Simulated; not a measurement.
# Cr4O6, a composed functional: a self-consistent calculation at fixed positions

Program: an electronic-structure code (development build), plane waves with its own PAW datasets. The cell is strained, with displaced atoms. It was generated, and needn't be a real material.

## Input

Lengths are in Å, energies in eV and positions fractional. Keys for the starting density, mixing and convergence are left out.

```yaml
crystal:
  lattice:
    - [5.4742052, -0.03056058, 0.04264502]
    - [3.11483734, 4.4985574, 0.02277418]
    - [3.16327562, 1.62703868, 4.19485863]
  atoms:
    - { symbol: Cr, position: [0.10848085, 0.09527531, 0.10290398] }
    - { symbol: Cr, position: [0.39659614, 0.40199985, 0.40088736] }
    - { symbol: Cr, position: [0.89836392, 0.89567242, 0.90573131] }
    - { symbol: Cr, position: [0.59652761, 0.60677738, 0.59509026] }
    - { symbol: O, position: [0.70361058, 0.79349936, 0.25253588] }
    - { symbol: O, position: [0.25375829, 0.69620798, 0.79626084] }
    - { symbol: O, position: [0.804025, 0.24702287, 0.70170447] }
    - { symbol: O, position: [0.29717553, 0.21170879, 0.74872478] }
    - { symbol: O, position: [0.74445221, 0.29984308, 0.20258193] }
    - { symbol: O, position: [0.19630493, 0.75132162, 0.29710382] }
kpoints:
  mp_grid: { grid: [4, 4, 4], shift: [0.0, 0.5, 0.5] }
magnetization:
  spin_polarized: false
scf:
  occupations: { method: fermi_dirac }
hamiltonian:
  pseudopotentials: { kind: paw }
  xc:
    exchange: { pbe: { weight: 1.0, kappa: 0.682, mu: 0.24 } }
    correlation: pbe
basis:
  ecutwfc: 420
```

## Result

- Free energy: -16921.0451 eV per cell, -1692.1045 eV per atom (its zero depends on the PAW datasets)
- Energy extrapolated to zero smearing: -16920.9296 eV per cell
- Valence electrons: 92
- k-points at the start of the run: 32
- Spin: not polarised

Electrons near each atom are the smooth valence density's integral over a sphere (radii in Å: Cr 1.40, O 0.95). The spheres may overlap, only waves up to 11 Å⁻¹ are summed, and the values aren't ionic charges.

| Atom | Electrons |
|---|---|
| Cr 1 | 17.98 |
| Cr 2 | 18.30 |
| Cr 3 | 18.09 |
| Cr 4 | 18.29 |
| O 5 | 6.53 |
| O 6 | 6.39 |
| O 7 | 6.24 |
| O 8 | 6.42 |
| O 9 | 6.29 |
| O 10 | 6.41 |

Long-wave Fourier components of the smooth valence density, as its integral over the cell times exp(-iG·r), in electrons:

| h k l | d, Å | Re | Im |
|---|---|---|---|
| 1 1 1 | 4.635 | -0.56 | 0.20 |
| 0 1 0 | 4.201 | -0.32 | 0.89 |
| 1 0 0 | 4.183 | -0.29 | -0.74 |
| 0 0 1 | 4.171 | -0.30 | -0.70 |
| 1 0 1 | 3.744 | 22.1 | -0.06 |
| 0 1 1 | 3.719 | 22.5 | -0.34 |
| 1 1 0 | 3.671 | 21.1 | 0.39 |
| 1 1 2 | 2.733 | -35.9 | -0.12 |
| 1 2 1 | 2.721 | -36.1 | 0.33 |
| 2 1 1 | 2.721 | -36.0 | 0.58 |
| 1 -1 0 | 2.553 | 25.6 | 0.18 |
| 0 1 -1 | 2.532 | 24.7 | 0.40 |
| 1 0 -1 | 2.516 | 24.6 | 0.18 |
| 2 1 2 | 2.363 | -0.32 | 1.84 |

This state isn't known to be the ground state.
